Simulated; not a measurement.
# B6Cr2Th, HSE06: a self-consistent calculation at fixed positions

Program: an electronic-structure code (development build), plane waves with its own PAW datasets. The cell is strained, with displaced atoms. It was generated, and needn't be a real material.

## Input

Lengths are in Å, energies in eV and positions fractional. Keys for the starting density, mixing and convergence are left out.

```yaml
crystal:
  lattice:
    - [-1.620738, 3.377094, 4.285299]
    - [3.230606, 0.000862, -0.004784]
    - [1.622538, 3.380004, -4.286912]
  atoms:
    - { symbol: B, position: [0.534769, 0.293246, 0.921348] }
    - { symbol: B, position: [0.074026, 0.30148, 0.453794] }
    - { symbol: B, position: [0.458163, 0.67144, 0.069028] }
    - { symbol: B, position: [0.93797, 0.700625, 0.543134] }
    - { symbol: Cr, position: [0.343379, 0.839156, 0.659884] }
    - { symbol: Cr, position: [0.669999, 0.165612, 0.346631] }
    - { symbol: Th, position: [0.006239, 0.024754, 0.99112] }
    - { symbol: B, position: [0.64171, 0.494406, 0.633782] }
    - { symbol: B, position: [0.363583, 0.504805, 0.349913] }
kpoints:
  mp_grid: { grid: [2, 4, 2], shift: [0, 0, 0] }
magnetization:
  spin_polarized: false
scf:
  occupations: { method: fermi_dirac, width: 0.0894 }
hamiltonian:
  pseudopotentials: { kind: paw }
  xc: hse06
basis:
  ecutwfc: 420
```

## Result

The hybrid ran on the mesh above. Its free energy and density were then corrected to a 4×6×4 mesh, by adding the change that a PBE run showed between the two meshes.

- Free energy: -20927.8910 eV per cell, -2325.3212 eV per atom (its zero depends on the PAW datasets)
- Valence electrons: 58
- k-points at the start of the run: 12
- Spin: not polarised

Electrons near each atom are the smooth valence density's integral over a sphere (radii in Å: B 1.15, Cr 1.40, Th 1.40). The spheres may overlap, only waves up to 11 Å⁻¹ are summed, and the values aren't ionic charges.

| Atom | Electrons |
|---|---|
| B 1 | 3.10 |
| B 2 | 3.12 |
| B 3 | 3.15 |
| B 4 | 3.15 |
| Cr 5 | 13.99 |
| Cr 6 | 13.94 |
| Th 7 | 8.58 |
| B 8 | 3.19 |
| B 9 | 3.20 |

Long-wave Fourier components of the smooth valence density, as the integral over the cell of the density times exp(-iG·r), in electrons:

| h k l | d, Å | Re | Im |
|---|---|---|---|
| 0 0 1 | 5.307 | -8.60 | 0.67 |
| 1 0 0 | 5.304 | -7.76 | 0.00 |
| 1 0 -1 | 4.284 | -5.22 | -0.55 |
| 1 0 1 | 3.378 | 17.9 | -1.29 |
| 1 -1 -1 | 3.026 | 9.42 | 0.55 |
| 0 1 0 | 3.020 | 8.74 | -0.87 |
| 0 1 1 | 2.915 | -13.0 | 0.44 |
| 1 -1 0 | 2.914 | -12.7 | 0.85 |
| 0 0 2 | 2.653 | -1.20 | 0.67 |
| 2 0 0 | 2.652 | -2.16 | 0.46 |
| 1 0 -2 | 2.631 | 18.4 | -0.29 |
| 2 0 -1 | 2.630 | 18.4 | -1.21 |
| 1 -1 -2 | 2.413 | 9.29 | 0.09 |
| 2 -1 -1 | 2.412 | 9.66 | -0.38 |

This state isn't known to be the ground state. Spin polarisation was switched off, and a magnetic state may lie much lower.
